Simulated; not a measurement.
# Bi2Au4, a composed functional: a self-consistent calculation at fixed positions

Program: an electronic-structure code (development build), plane waves with its own PAW datasets. The cell is strained, with displaced atoms. It was generated, and needn't be a real material.

## Input

Lengths are in Å, energies in eV and positions fractional. Keys for the starting density, mixing and convergence are left out.

```yaml
crystal:
  lattice:
    - [0.027722, 3.960293, 4.040517]
    - [4.148101, 0.010834, 4.057405]
    - [4.176537, 4.005618, -0.017602]
  atoms:
    - { symbol: Bi, position: [0.986495, 0.984412, 0.990616] }
    - { symbol: Bi, position: [0.261348, 0.226861, 0.201892] }
    - { symbol: Au, position: [0.600299, 0.666123, 0.624993] }
    - { symbol: Au, position: [0.177365, 0.617252, 0.598284] }
    - { symbol: Au, position: [0.638174, 0.633852, 0.144611] }
    - { symbol: Au, position: [0.648229, 0.099701, 0.593351] }
kpoints:
  mp_grid: { grid: [2, 2, 2], shift: [0, 0, 0] }
magnetization:
  spin_polarized: false
scf:
  occupations: { method: fermi_dirac, width: 0.0517 }
hamiltonian:
  pseudopotentials: { kind: paw }
  xc: { exchange: pbe, correlation: pbe, exx: { coeff: 0.09 } }
basis:
  ecutwfc: 420
```

## Result

The hybrid ran on the mesh above. Its free energy and density were then corrected to a 4×4×4 mesh, by adding the change that a PBE run showed between the two meshes.

- Free energy: -77390.5469 eV per cell, -12898.4245 eV per atom (its zero depends on the PAW datasets)
- Valence electrons: 106
- k-points at the start of the run: 8
- Spin: not polarised

Electrons near each atom are the smooth valence density's integral over a sphere (radii in Å: Bi 1.40, Au 1.40). The spheres may overlap, only waves up to 11 Å⁻¹ are summed, and the values aren't ionic charges.

| Atom | Electrons |
|---|---|
| Bi 1 | 12.66 |
| Bi 2 | 12.67 |
| Au 3 | 17.90 |
| Au 4 | 17.88 |
| Au 5 | 17.86 |
| Au 6 | 17.87 |

Long-wave Fourier components of the smooth valence density, as its integral over the cell times exp(-iG·r), in electrons:

| h k l | d, Å | Re | Im |
|---|---|---|---|
| 0 0 1 | 4.723 | -12.5 | 6.26 |
| 1 1 1 | 4.695 | -15.1 | -7.58 |
| 0 1 0 | 4.679 | -4.30 | 16.2 |
| 1 0 0 | 4.652 | -14.5 | 9.23 |
| 0 1 1 | 4.148 | -2.22 | -3.18 |
| 1 1 0 | 4.058 | 0.18 | 0.74 |
| 1 0 1 | 3.977 | 8.34 | -1.15 |
| 1 0 -1 | 2.901 | 15.2 | 0.32 |
| 1 2 1 | 2.901 | 14.5 | 1.86 |
| 1 1 2 | 2.891 | 13.0 | 17.5 |
| 0 1 -1 | 2.853 | 14.3 | -5.39 |
| 1 -1 0 | 2.851 | 14.9 | 10.0 |
| 2 1 1 | 2.828 | 14.3 | 5.69 |
| 0 1 2 | 2.498 | 20.4 | 14.8 |

This state isn't known to be the ground state.
